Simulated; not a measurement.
# GeLa2Tl2, PBEsol with spin-orbit coupling: a self-consistent calculation at fixed positions

Program: an electronic-structure code (development build), plane waves with its own PAW datasets. The cell is a known structure type with other elements put in, at an estimated volume. It was generated, and needn't be a real material.

## Input

Lengths are in Å, energies in eV and positions fractional. Keys for the starting density, mixing and convergence are left out.

```yaml
crystal:
  lattice:
    - [2.102942, 3.642399, 0.0]
    - [-2.102942, 3.642399, 0.0]
    - [-2.102942, 1.21413, 10.233221]
  atoms:
    - { symbol: Ge, position: [0.0, 0.0, 0.0] }
    - { symbol: La, position: [0.38516, 0.22968, 0.15558] }
    - { symbol: La, position: [0.61484, 0.77032, 0.84442] }
    - { symbol: Tl, position: [0.78195, 0.4361, 0.34575] }
    - { symbol: Tl, position: [0.21805, 0.5639, 0.65425] }
kpoints:
  mp_grid: { grid: [5, 5, 2], shift: [0.0, 0.0, 0.0] }
magnetization:
  noncollinear: true
  spin_orbit: true
scf:
  occupations: { method: fermi_dirac, width: 0.0801 }
hamiltonian:
  pseudopotentials: { kind: paw_fr }
  xc: pbesol
basis:
  ecutwfc: 420
```

## Result

- Free energy: -39248.8286 eV per cell, -7849.7657 eV per atom (its zero depends on the PAW datasets)
- Energy extrapolated to zero smearing: -39248.7973 eV per cell
- Valence electrons: 62
- k-points at the start of the run: 18
- Spin: spinor wavefunctions, with every site's spin moment under 0.01 μB

Electrons near each atom are the smooth valence density's integral over a sphere (radii in Å: Ge 1.40, La 1.40, Tl 1.40). The spheres may overlap, only waves up to 11 Å⁻¹ are summed, and the values aren't ionic charges.

| Atom | Electrons |
|---|---|
| Ge 1 | 13.25 |
| La 2 | 8.32 |
| La 3 | 8.32 |
| Tl 4 | 11.32 |
| Tl 5 | 11.32 |

Long-wave Fourier components of the smooth valence density, as its integral over the cell times exp(-iG·r), in electrons:

| h k l | d, Å | Re | Im |
|---|---|---|---|
| 0 0 1 | 10.233 | 10.8 | 0.00 |
| 0 0 2 | 5.117 | -0.61 | 0.00 |
| 0 1 1 | 3.617 | 6.12 | 0.00 |
| 1 0 0 | 3.617 | 6.14 | 0.00 |
| 1 1 0 | 3.617 | 6.14 | 0.00 |
| 0 1 0 | 3.544 | -2.90 | 0.00 |
| 1 0 -1 | 3.544 | -2.90 | 0.00 |
| 1 1 1 | 3.544 | -2.90 | 0.00 |
| 0 0 3 | 3.411 | 16.1 | 0.00 |
| 0 1 2 | 3.291 | 11.8 | 0.00 |
| 1 0 1 | 3.291 | 11.8 | 0.00 |
| 1 1 -1 | 3.291 | 11.8 | 0.00 |
| 0 1 -1 | 3.133 | 29.6 | 0.00 |
| 1 0 -2 | 3.133 | 29.6 | 0.00 |

This state isn't known to be the ground state.
